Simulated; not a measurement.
# Sn3Tm, PBE: a self-consistent calculation at fixed positions

Program: an electronic-structure code (development build), plane waves with its own PAW datasets. The cell is a known structure type with other elements put in, then strained and with its atoms displaced. It was generated, and needn't be a real material.

## Input

Lengths are in Å, energies in eV and positions fractional. Keys for the starting density, mixing and convergence are left out.

```yaml
crystal:
  lattice:
    - [4.493368, -0.069235, -0.003492]
    - [-0.069235, 4.87573, -0.012734]
    - [-0.003492, -0.012734, 4.932445]
  atoms:
    - { symbol: Sn, position: [0.010275, 0.473672, 0.474798] }
    - { symbol: Sn, position: [0.51451, 0.030824, 0.476636] }
    - { symbol: Sn, position: [0.533382, 0.538379, 0.061725] }
    - { symbol: Tm, position: [0.912223, 0.002939, 0.045335] }
kpoints:
  mp_grid: { grid: [4, 4, 4], shift: [0.5, 0.5, 0.0] }
magnetization:
  spin_polarized: false
scf:
  occupations: { method: fermi_dirac }
  lower_state_search: "off"
hamiltonian:
  pseudopotentials: { kind: paw }
  xc: pbe
basis:
  ecutwfc: 420
```

## Result

- Free energy: -30984.6511 eV per cell, -7746.1628 eV per atom (its zero depends on the PAW datasets)
- Energy extrapolated to zero smearing: -30984.4827 eV per cell
- Valence electrons: 65
- k-points at the start of the run: 32
- Spin: not polarised

Electrons near each atom are the smooth valence density's integral over a sphere (radii in Å: Sn 1.40, Tm 1.40). The spheres may overlap, only waves up to 11 Å⁻¹ are summed, and the values aren't ionic charges.

| Atom | Electrons |
|---|---|
| Sn 1 | 12.23 |
| Sn 2 | 12.27 |
| Sn 3 | 12.29 |
| Tm 4 | 20.99 |

Long-wave Fourier components of the smooth valence density, as its integral over the cell times exp(-iG·r), in electrons:

| h k l | d, Å | Re | Im |
|---|---|---|---|
| 0 0 1 | 4.932 | 6.99 | -13.1 |
| 0 1 0 | 4.874 | 8.60 | -1.65 |
| 1 0 0 | 4.492 | 5.65 | 12.5 |
| 0 1 -1 | 3.476 | 7.87 | 6.34 |
| 0 1 1 | 3.458 | 8.33 | 3.55 |
| 1 -1 0 | 3.353 | 5.41 | 10.5 |
| 1 0 -1 | 3.324 | 2.26 | 10.8 |
| 1 0 1 | 3.318 | 8.75 | 9.05 |
| 1 1 0 | 3.255 | 4.90 | 6.20 |
| 1 -1 1 | 2.776 | 36.5 | 2.92 |
| 1 -1 -1 | 2.770 | 31.3 | 11.3 |
| 1 1 -1 | 2.723 | 31.7 | 6.85 |
| 1 1 1 | 2.711 | 33.8 | -0.98 |
| 0 0 2 | 2.466 | 29.2 | -8.26 |

This state isn't known to be the ground state.
